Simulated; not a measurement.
# BaTiO3, LDA with spin-orbit coupling: a self-consistent calculation at fixed positions

Program: an electronic-structure code (development build), plane waves with its own PAW datasets. The cell matches entry 1542140 of the Crystallography Open Database, at 1.027 times its volume per atom.

## Input

Lengths are in Å, energies in eV and positions fractional. Keys for the starting density, mixing and convergence are left out.

```yaml
crystal:
  lattice:
    - [4.03201696, 0.0, 0.0]
    - [0.0, 4.03201696, 0.0]
    - [0.0, 0.0, 4.03201696]
  atoms:
    - { symbol: Ba, position: [0.0, 0.0, 0.0] }
    - { symbol: Ti, position: [0.5, 0.5, 0.5], spin: 1, spin_axis: [0.0, 0.0, 1.0] }
    - { symbol: O, position: [0.0, 0.5, 0.5] }
    - { symbol: O, position: [0.5, 0.0, 0.5] }
    - { symbol: O, position: [0.5, 0.5, 0.0] }
kpoints:
  mp_grid: { grid: [5, 5, 5], shift: [0.5, 0.5, 0.5] }
magnetization:
  noncollinear: true
  spin_orbit: true
scf:
  occupations: { method: fermi_dirac }
hamiltonian:
  pseudopotentials: { kind: paw_fr }
  xc: lda
basis:
  ecutwfc: 420
```

## Result

- Free energy: -9908.9529 eV per cell, -1981.7906 eV per atom (its zero depends on the PAW datasets)
- Energy extrapolated to zero smearing: -9908.9529 eV per cell
- Valence electrons: 40
- k-points at the start of the run: 18
- Spin: spinor wavefunctions, with every site's spin moment under 0.01 μB

Electrons near each atom are the smooth valence density's integral over a sphere (radii in Å: Ba 1.40, Ti 1.40, O 0.95). The spheres may overlap, only waves up to 11 Å⁻¹ are summed, and the values aren't ionic charges.

| Atom | Electrons |
|---|---|
| Ba 1 | 7.43 |
| Ti 2 | 11.61 |
| O 3 | 5.65 |
| O 4 | 5.65 |
| O 5 | 5.65 |

Long-wave Fourier components of the smooth valence density, as its integral over the cell times exp(-iG·r), in electrons:

| h k l | d, Å | Re | Im |
|---|---|---|---|
| 0 0 1 | 4.032 | -8.52 | 0.00 |
| 0 1 0 | 4.032 | -8.52 | 0.00 |
| 1 0 0 | 4.032 | -8.52 | 0.00 |
| 0 1 1 | 2.851 | 5.62 | 0.00 |
| 0 1 -1 | 2.851 | 5.62 | 0.00 |
| 1 0 1 | 2.851 | 5.62 | 0.00 |
| 1 0 -1 | 2.851 | 5.62 | 0.00 |
| 1 1 0 | 2.851 | 5.62 | 0.00 |
| 1 -1 0 | 2.851 | 5.62 | 0.00 |
| 1 1 1 | 2.328 | 7.05 | 0.00 |
| 1 1 -1 | 2.328 | 7.05 | 0.00 |
| 1 -1 1 | 2.328 | 7.05 | 0.00 |
| 1 -1 -1 | 2.328 | 7.05 | 0.00 |
| 0 0 2 | 2.016 | 14.9 | 0.00 |

This state isn't known to be the ground state.
